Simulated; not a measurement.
# I6Tl2V2, PBE: a self-consistent calculation at fixed positions

Program: an electronic-structure code (development build), plane waves with its own PAW datasets. The cell is a known structure type with other elements put in, at an estimated volume. It was generated, and needn't be a real material.

## Input

Lengths are in Å, energies in eV and positions fractional. Keys for the starting density, mixing and convergence are left out.

```yaml
crystal:
  lattice:
    - [4.490734, 0.0, 0.0]
    - [2.245367, -7.226441, 0.0]
    - [0.0, 0.0, -11.512785]
  atoms:
    - { symbol: I, position: [0.9224, 0.1552, 0.75] }
    - { symbol: I, position: [0.0776, 0.8448, 0.25] }
    - { symbol: Tl, position: [0.2489, 0.5022, 0.75] }
    - { symbol: Tl, position: [0.7511, 0.4978, 0.25] }
    - { symbol: I, position: [0.6436, 0.7128, 0.9435] }
    - { symbol: I, position: [0.3564, 0.2872, 0.4435] }
    - { symbol: I, position: [0.3564, 0.2872, 0.0565] }
    - { symbol: I, position: [0.6436, 0.7128, 0.5565] }
    - { symbol: V, position: [0.0, 0.0, 0.0] }
    - { symbol: V, position: [0.0, 0.0, 0.5] }
kpoints:
  mp_grid: { grid: [4, 3, 2], shift: [0.5, 0.0, 0.0] }
magnetization:
  spin_polarized: false
scf:
  occupations: { method: fermi_dirac, width: 0.0444 }
  lower_state_search: "off"
hamiltonian:
  pseudopotentials: { kind: paw }
  xc: pbe
basis:
  ecutwfc: 420
```

## Result

- Free energy: -73790.8954 eV per cell, -7379.0895 eV per atom (its zero depends on the PAW datasets)
- Energy extrapolated to zero smearing: -73790.7904 eV per cell
- Valence electrons: 154
- k-points at the start of the run: 12
- Spin: not polarised

Electrons near each atom are the smooth valence density's integral over a sphere (radii in Å: I 1.40, Tl 1.40, V 1.40). The spheres may overlap, only waves up to 11 Å⁻¹ are summed, and the values aren't ionic charges.

| Atom | Electrons |
|---|---|
| I 1 | 15.06 |
| I 2 | 15.06 |
| Tl 3 | 11.14 |
| Tl 4 | 11.14 |
| I 5 | 15.05 |
| I 6 | 15.05 |
| I 7 | 15.05 |
| I 8 | 15.05 |
| V 9 | 11.48 |
| V 10 | 11.48 |

Long-wave Fourier components of the smooth valence density, as its integral over the cell times exp(-iG·r), in electrons:

| h k l | d, Å | Re | Im |
|---|---|---|---|
| 0 1 0 | 7.226 | 3.81 | 0.00 |
| 0 1 1 | 6.121 | 4.16 | 0.00 |
| 0 1 -1 | 6.121 | -4.16 | 0.00 |
| 0 0 2 | 5.756 | 16.0 | 0.00 |
| 0 1 2 | 4.503 | 15.3 | 0.00 |
| 0 1 -2 | 4.503 | 15.3 | 0.00 |
| 1 0 0 | 4.288 | 10.9 | 0.00 |
| 1 1 0 | 4.288 | 10.9 | 0.00 |
| 1 0 1 | 4.019 | -7.56 | 0.00 |
| 1 0 -1 | 4.019 | 7.56 | 0.00 |
| 1 1 1 | 4.019 | 7.56 | 0.00 |
| 1 1 -1 | 4.019 | -7.56 | 0.00 |
| 0 2 0 | 3.613 | -15.5 | 0.00 |
| 0 2 1 | 3.447 | 28.4 | 0.00 |

This state isn't known to be the ground state.
